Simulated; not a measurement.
# Pb2H2B8, PBE: a self-consistent calculation at fixed positions

Program: an electronic-structure code (development build), plane waves with its own PAW datasets. The cell is a known structure type with other elements put in, then strained and with its atoms displaced. It was generated, and needn't be a real material.

## Input

Lengths are in Å, energies in eV and positions fractional. Keys for the starting density, mixing and convergence are left out.

```yaml
crystal:
  lattice:
    - [-0.004971, 4.982197, 0.012067]
    - [5.012022, -0.004971, 0.003106]
    - [2.500111, 2.475349, -5.508738]
  atoms:
    - { symbol: Pb, position: [0.869256, 0.618283, 0.752993] }
    - { symbol: Pb, position: [0.135003, 0.370587, 0.253608] }
    - { symbol: H, position: [0.368201, 0.11193, 0.761991] }
    - { symbol: H, position: [0.644909, 0.837039, 0.268595] }
    - { symbol: B, position: [0.176304, 0.287147, 0.895667] }
    - { symbol: B, position: [0.747824, 0.94092, 0.418838] }
    - { symbol: B, position: [0.417171, 0.814485, 0.91248] }
    - { symbol: B, position: [0.334304, 0.674003, 0.41771] }
    - { symbol: B, position: [0.859411, 0.722885, 0.088764] }
    - { symbol: B, position: [0.249278, 0.063695, 0.566325] }
    - { symbol: B, position: [0.592721, 0.190927, 0.07628] }
    - { symbol: B, position: [0.696246, 0.34003, 0.586692] }
kpoints:
  mp_grid: { grid: [4, 4, 3], shift: [0.0, 0.5, 0.0] }
magnetization:
  spin_polarized: false
scf:
  occupations: { method: fermi_dirac }
  lower_state_search: "off"
hamiltonian:
  pseudopotentials: { kind: paw }
  xc: pbe
basis:
  ecutwfc: 420
```

## Result

- Free energy: -25065.0066 eV per cell, -2088.7505 eV per atom (its zero depends on the PAW datasets)
- Energy extrapolated to zero smearing: -25064.9321 eV per cell
- Valence electrons: 54
- k-points at the start of the run: 24
- Spin: not polarised

Electrons near each atom are the smooth valence density's integral over a sphere (radii in Å: Pb 1.40, H 0.66, B 1.15). The spheres may overlap, only waves up to 11 Å⁻¹ are summed, and the values aren't ionic charges.

| Atom | Electrons |
|---|---|
| Pb 1 | 12.39 |
| Pb 2 | 12.37 |
| H 3 | 0.69 |
| H 4 | 0.71 |
| B 5 | 2.35 |
| B 6 | 2.39 |
| B 7 | 2.38 |
| B 8 | 2.37 |
| B 9 | 2.36 |
| B 10 | 2.37 |
| B 11 | 2.33 |
| B 12 | 2.35 |

Long-wave Fourier components of the smooth valence density, as its integral over the cell times exp(-iG·r), in electrons:

| h k l | d, Å | Re | Im |
|---|---|---|---|
| 0 0 1 | 5.516 | -0.39 | 0.19 |
| 0 1 0 | 4.565 | -11.2 | -0.31 |
| 0 1 1 | 4.561 | -11.3 | -0.40 |
| 1 0 0 | 4.549 | 9.81 | -0.12 |
| 1 0 1 | 4.532 | -10.8 | 0.25 |
| 1 -1 0 | 3.537 | 0.00 | -0.08 |
| 1 1 1 | 3.530 | 1.11 | 0.63 |
| 1 -1 -1 | 2.981 | -16.2 | 0.30 |
| 1 1 0 | 2.979 | -16.3 | -0.51 |
| 1 -1 1 | 2.974 | 16.3 | -1.58 |
| 1 1 2 | 2.967 | 16.8 | -0.71 |
| 0 1 -1 | 2.967 | 7.10 | 0.55 |
| 1 0 -1 | 2.966 | 8.36 | 0.09 |
| 0 1 2 | 2.963 | 8.48 | 0.24 |

This state isn't known to be the ground state.
